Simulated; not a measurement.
# Ag6Er3In3, PBE: a self-consistent calculation at fixed positions

Program: an electronic-structure code (development build), plane waves with its own PAW datasets. The cell is a slab in vacuum. It was generated, and needn't be a real material.

## Input

Lengths are in Å, energies in eV and positions fractional. Keys for the starting density, mixing and convergence are left out.

```yaml
crystal:
  lattice:
    - [4.870238, 0.0, 0.0]
    - [2.430952, 4.213151, 0.0]
    - [0.0, 0.0, 27.88800656]
  atoms:
    - { symbol: Ag, position: [0.545409, 0.543854, 0.4079983] }
    - { symbol: Ag, position: [0.922475, 0.887825, 0.5532088] }
    - { symbol: Ag, position: [0.231615, 0.201859, 0.69520948] }
    - { symbol: Ag, position: [0.887817, 0.886239, 0.33622871] }
    - { symbol: Ag, position: [0.258518, 0.166551, 0.47909637] }
    - { symbol: Ag, position: [0.531528, 0.53685, 0.62204236] }
    - { symbol: Er, position: [0.21991, 0.209248, 0.36814704] }
    - { symbol: Er, position: [0.540129, 0.554976, 0.51648358] }
    - { symbol: Er, position: [0.889175, 0.874221, 0.66105116] }
    - { symbol: In, position: [0.57496, 0.542489, 0.30479052] }
    - { symbol: In, position: [0.884052, 0.879547, 0.4437142] }
    - { symbol: In, position: [0.22365, 0.179749, 0.58680321] }
kpoints:
  mp_grid: { grid: [4, 4, 1], shift: [0.0, 0.0, 0.0] }
magnetization:
  spin_polarized: false
scf:
  occupations: { method: fermi_dirac, width: 0.0914 }
  lower_state_search: "off"
hamiltonian:
  pseudopotentials: { kind: paw }
  xc: pbe
efield:
  axis: 3
  dipole_correction: true
basis:
  ecutwfc: 420
```

## Result

- Free energy: -98595.8278 eV per cell, -8216.3190 eV per atom (its zero depends on the PAW datasets)
- Energy extrapolated to zero smearing: -98595.0205 eV per cell
- Valence electrons: 219
- k-points at the start of the run: 10
- Spin: not polarised

Electrons near each atom are the smooth valence density's integral over a sphere (radii in Å: Ag 1.40, Er 1.40, In 1.40). The spheres may overlap, only waves up to 11 Å⁻¹ are summed, and the values aren't ionic charges.

| Atom | Electrons |
|---|---|
| Ag 1 | 18.14 |
| Ag 2 | 18.17 |
| Ag 3 | 18.03 |
| Ag 4 | 18.12 |
| Ag 5 | 18.15 |
| Ag 6 | 18.12 |
| Er 7 | 20.05 |
| Er 8 | 20.09 |
| Er 9 | 20.01 |
| In 10 | 11.41 |
| In 11 | 11.49 |
| In 12 | 11.53 |

Long-wave Fourier components of the smooth valence density, as its integral over the cell times exp(-iG·r), in electrons:

| h k l | d, Å | Re | Im |
|---|---|---|---|
| 0 0 1 | 27.888 | -158 | 2.87 |
| 0 0 2 | 13.944 | 33.1 | -0.95 |
| 0 0 3 | 9.296 | 44.8 | -2.69 |
| 0 0 4 | 6.972 | -32.9 | 0.91 |
| 0 0 5 | 5.578 | -17.3 | 7.10 |
| 0 0 6 | 4.648 | 37.4 | -13.4 |
| 1 0 0 | 4.218 | -3.62 | -6.45 |
| 1 1 0 | 4.215 | 7.37 | -0.67 |
| 0 1 0 | 4.213 | 7.91 | 1.59 |
| 1 0 1 | 4.171 | 14.3 | 11.7 |
| 1 0 -1 | 4.171 | -0.71 | -2.59 |
| 1 1 1 | 4.168 | -15.7 | -2.98 |
| 1 1 -1 | 4.168 | -4.30 | 8.24 |
| 0 1 1 | 4.166 | -0.21 | 5.42 |

This state isn't known to be the ground state.
